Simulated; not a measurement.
# RbF6Bi, PBE: a self-consistent calculation at fixed positions

Program: an electronic-structure code (development build), plane waves with its own PAW datasets. The cell is a known structure type with other elements put in, at an estimated volume. It was generated, and needn't be a real material.

## Input

Lengths are in Å, energies in eV and positions fractional. Keys for the starting density, mixing and convergence are left out.

```yaml
crystal:
  lattice:
    - [3.938943, 2.274146, 2.739875]
    - [-3.938943, 2.274146, 2.739875]
    - [0.0, -4.548302, 2.739875]
  atoms:
    - { symbol: Rb, position: [0.5, 0.5, 0.5] }
    - { symbol: F, position: [0.716, 0.789, 0.103] }
    - { symbol: F, position: [0.103, 0.716, 0.789] }
    - { symbol: F, position: [0.789, 0.103, 0.716] }
    - { symbol: F, position: [0.284, 0.211, 0.897] }
    - { symbol: F, position: [0.897, 0.284, 0.211] }
    - { symbol: F, position: [0.211, 0.897, 0.284] }
    - { symbol: Bi, position: [0.0, 0.0, 0.0] }
kpoints:
  mp_grid: { grid: [4, 4, 4], shift: [0.0, 0.0, 0.0] }
magnetization:
  spin_polarized: false
scf:
  occupations: { method: methfessel_paxton, width: 0.0191 }
  lower_state_search: "off"
hamiltonian:
  pseudopotentials: { kind: paw }
  xc: pbe
basis:
  ecutwfc: 420
```

## Result

- Free energy: -20514.5393 eV per cell, -2564.3174 eV per atom (its zero depends on the PAW datasets)
- Energy extrapolated to zero smearing: -20514.5393 eV per cell
- Valence electrons: 66
- k-points at the start of the run: 14
- Spin: not polarised

Electrons near each atom are the smooth valence density's integral over a sphere (radii in Å: Rb 1.40, F 0.96, Bi 1.40). The spheres may overlap, only waves up to 11 Å⁻¹ are summed, and the values aren't ionic charges.

| Atom | Electrons |
|---|---|
| Rb 1 | 7.43 |
| F 2 | 6.73 |
| F 3 | 6.73 |
| F 4 | 6.73 |
| F 5 | 6.73 |
| F 6 | 6.73 |
| F 7 | 6.73 |
| Bi 8 | 13.76 |

Long-wave Fourier components of the smooth valence density, as its integral over the cell times exp(-iG·r), in electrons:

| h k l | d, Å | Re | Im |
|---|---|---|---|
| 1 0 0 | 5.250 | 15.6 | 0.00 |
| 0 0 1 | 5.250 | 15.6 | 0.00 |
| 0 1 0 | 5.250 | 15.6 | 0.00 |
| 1 -1 0 | 3.939 | 12.0 | 0.00 |
| 0 1 -1 | 3.939 | 12.0 | 0.00 |
| 1 0 -1 | 3.939 | 12.0 | 0.00 |
| 1 0 1 | 3.520 | 16.2 | 0.00 |
| 0 1 1 | 3.520 | 16.2 | 0.00 |
| 1 1 0 | 3.520 | 16.2 | 0.00 |
| 1 -1 1 | 3.151 | 10.5 | 0.00 |
| 1 -1 -1 | 3.151 | 10.5 | 0.00 |
| 1 1 -1 | 3.151 | 10.5 | 0.00 |
| 1 1 1 | 2.740 | -20.9 | 0.00 |
| 2 0 0 | 2.625 | -5.18 | 0.00 |

This state isn't known to be the ground state.
